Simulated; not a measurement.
# Ni6MnO8, PBEsol: a self-consistent calculation at fixed positions

Program: an electronic-structure code (development build), plane waves with its own PAW datasets. The cell is a slab in vacuum. It was generated, and needn't be a real material.

## Input

Lengths are in Å, energies in eV and positions fractional. Keys for the starting density, mixing and convergence are left out.

```yaml
crystal:
  lattice:
    - [5.7, 0.0, 0.0]
    - [-2.769489, 5.004647, 0.0]
    - [0.0, 0.0, 20.62472855]
  atoms:
    - { symbol: Ni, position: [0.399821, 0.639106, 0.46937119] }
    - { symbol: Ni, position: [0.917378, 0.604662, 0.47208594] }
    - { symbol: Ni, position: [0.701445, 0.300243, 0.58787336] }
    - { symbol: Ni, position: [0.23136, 0.25859, 0.57354719] }
    - { symbol: Ni, position: [0.680652, 0.79109, 0.57242118] }
    - { symbol: Ni, position: [0.381657, 0.130941, 0.47649268] }
    - { symbol: Mn, position: [0.8875, 0.089613, 0.4727507] }
    - { symbol: O, position: [0.503044, 0.422334, 0.50848816] }
    - { symbol: O, position: [0.189434, 0.772, 0.41212664] }
    - { symbol: O, position: [0.021315, 0.935998, 0.53513583] }
    - { symbol: O, position: [0.180301, 0.285797, 0.41796614] }
    - { symbol: O, position: [0.749448, 0.294972, 0.42093046] }
    - { symbol: O, position: [0.620144, 0.998666, 0.52062619] }
    - { symbol: O, position: [0.056278, 0.439779, 0.52934757] }
    - { symbol: O, position: [0.692069, 0.869557, 0.4254345] }
kpoints:
  mp_grid: { grid: [4, 4, 1], shift: [0.5, 0.0, 0.0] }
magnetization:
  spin_polarized: false
scf:
  occupations: { method: fermi_dirac }
  lower_state_search: "off"
hamiltonian:
  pseudopotentials: { kind: paw }
  xc: pbesol
efield:
  axis: 3
  dipole_correction: true
basis:
  ecutwfc: 420
```

## Result

- Free energy: -43165.5635 eV per cell, -2877.7042 eV per atom (its zero depends on the PAW datasets)
- Energy extrapolated to zero smearing: -43165.3009 eV per cell
- Valence electrons: 171
- k-points at the start of the run: 8
- Spin: not polarised

Electrons near each atom are the smooth valence density's integral over a sphere (radii in Å: Ni 1.38, Mn 1.40, O 0.95). The spheres may overlap, only waves up to 11 Å⁻¹ are summed, and the values aren't ionic charges.

| Atom | Electrons |
|---|---|
| Ni 1 | 18.59 |
| Ni 2 | 18.23 |
| Ni 3 | 17.27 |
| Ni 4 | 18.11 |
| Ni 5 | 18.13 |
| Ni 6 | 18.66 |
| Mn 7 | 17.55 |
| O 8 | 5.88 |
| O 9 | 5.44 |
| O 10 | 5.73 |
| O 11 | 5.48 |
| O 12 | 5.47 |
| O 13 | 5.88 |
| O 14 | 5.63 |
| O 15 | 5.80 |

Long-wave Fourier components of the smooth valence density, as its integral over the cell times exp(-iG·r), in electrons:

| h k l | d, Å | Re | Im |
|---|---|---|---|
| 0 0 1 | 20.625 | -159 | 5.27 |
| 0 0 2 | 10.312 | 126 | -7.66 |
| 0 0 3 | 6.875 | -81.8 | 5.35 |
| 0 0 4 | 5.156 | 36.8 | 1.91 |
| 0 1 0 | 5.005 | -0.71 | -15.8 |
| 1 0 0 | 4.987 | -7.31 | 11.5 |
| 1 -1 0 | 4.919 | 11.8 | 6.89 |
| 0 1 1 | 4.864 | 9.37 | 12.8 |
| 0 1 -1 | 4.864 | -8.46 | 14.0 |
| 1 0 1 | 4.848 | -1.41 | -14.2 |
| 1 0 -1 | 4.848 | 14.7 | -5.09 |
| 1 -1 1 | 4.785 | -10.6 | 1.16 |
| 1 -1 -1 | 4.785 | -11.9 | -14.0 |
| 0 1 2 | 4.502 | -14.9 | -6.50 |

This state isn't known to be the ground state.
